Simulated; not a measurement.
# MgCl2O2H4, a composed functional: a self-consistent calculation at fixed positions

Program: an electronic-structure code (development build), plane waves with its own PAW datasets. The cell is disordered. It was generated, and needn't be a real material.

## Input

Lengths are in Å, energies in eV and positions fractional. Keys for the starting density, mixing and convergence are left out.

```yaml
crystal:
  lattice:
    - [4.967569, 3.321631, 0.114579]
    - [-1.02919, 4.717637, 0.114771]
    - [-0.10837, 0.124854, 4.337504]
  atoms:
    - { symbol: Mg, position: [0.880702, 0.536957, 0.352908] }
    - { symbol: Cl, position: [0.273183, 0.747937, 0.5349] }
    - { symbol: Cl, position: [0.521884, 0.219073, 0.868218] }
    - { symbol: O, position: [0.361876, 0.189124, 0.372011] }
    - { symbol: O, position: [0.452342, 0.764121, 0.02816] }
    - { symbol: H, position: [0.186741, 0.638598, 0.010586] }
    - { symbol: H, position: [0.914261, 0.079965, 0.820769] }
    - { symbol: H, position: [0.732463, 0.486392, 0.857893] }
    - { symbol: H, position: [0.715653, 0.087775, 0.433855] }
kpoints:
  mp_grid: { grid: [3, 4, 4], shift: [0.0, 0.0, 0.0] }
magnetization:
  spin_polarized: false
scf:
  occupations: { method: fermi_dirac, width: 0.0384 }
  lower_state_search: "off"
hamiltonian:
  pseudopotentials: { kind: paw }
  xc: { exchange: r2scan, correlation: pbe }
basis:
  ecutwfc: 500
```

## Result

- Free energy: -5277.5504 eV per cell, -586.3945 eV per atom (its zero depends on the PAW datasets)
- Energy extrapolated to zero smearing: -5277.5326 eV per cell
- Valence electrons: 40
- k-points at the start of the run: 26
- Spin: not polarised

Electrons near each atom are the smooth valence density's integral over a sphere (radii in Å: Mg 1.40, Cl 1.28, O 0.95, H 0.66). The spheres may overlap, only waves up to 11 Å⁻¹ are summed, and the values aren't ionic charges.

| Atom | Electrons |
|---|---|
| Mg 1 | 8.40 |
| Cl 2 | 6.00 |
| Cl 3 | 5.97 |
| O 4 | 5.28 |
| O 5 | 5.30 |
| H 6 | 0.41 |
| H 7 | 0.41 |
| H 8 | 0.49 |
| H 9 | 0.47 |

Long-wave Fourier components of the smooth valence density, as its integral over the cell times exp(-iG·r), in electrons:

| h k l | d, Å | Re | Im |
|---|---|---|---|
| 1 0 0 | 5.562 | -8.31 | -3.59 |
| 0 1 0 | 4.487 | -4.32 | 2.03 |
| 1 1 0 | 4.358 | -4.58 | -2.44 |
| 0 0 1 | 4.333 | -3.94 | -5.32 |
| 1 0 -1 | 3.430 | -8.12 | 5.68 |
| 1 0 1 | 3.407 | -6.16 | -1.95 |
| 0 1 1 | 3.208 | 4.05 | 5.38 |
| 1 1 1 | 3.150 | -0.05 | 8.20 |
| 0 1 -1 | 3.034 | 1.73 | -3.39 |
| 1 1 -1 | 3.001 | 8.45 | -9.62 |
| 1 -1 0 | 2.997 | -8.58 | -7.72 |
| 2 1 0 | 2.883 | -0.67 | -6.40 |
| 2 0 0 | 2.781 | 1.99 | 12.8 |
| 1 -1 -1 | 2.514 | 5.63 | 5.67 |

This state isn't known to be the ground state.
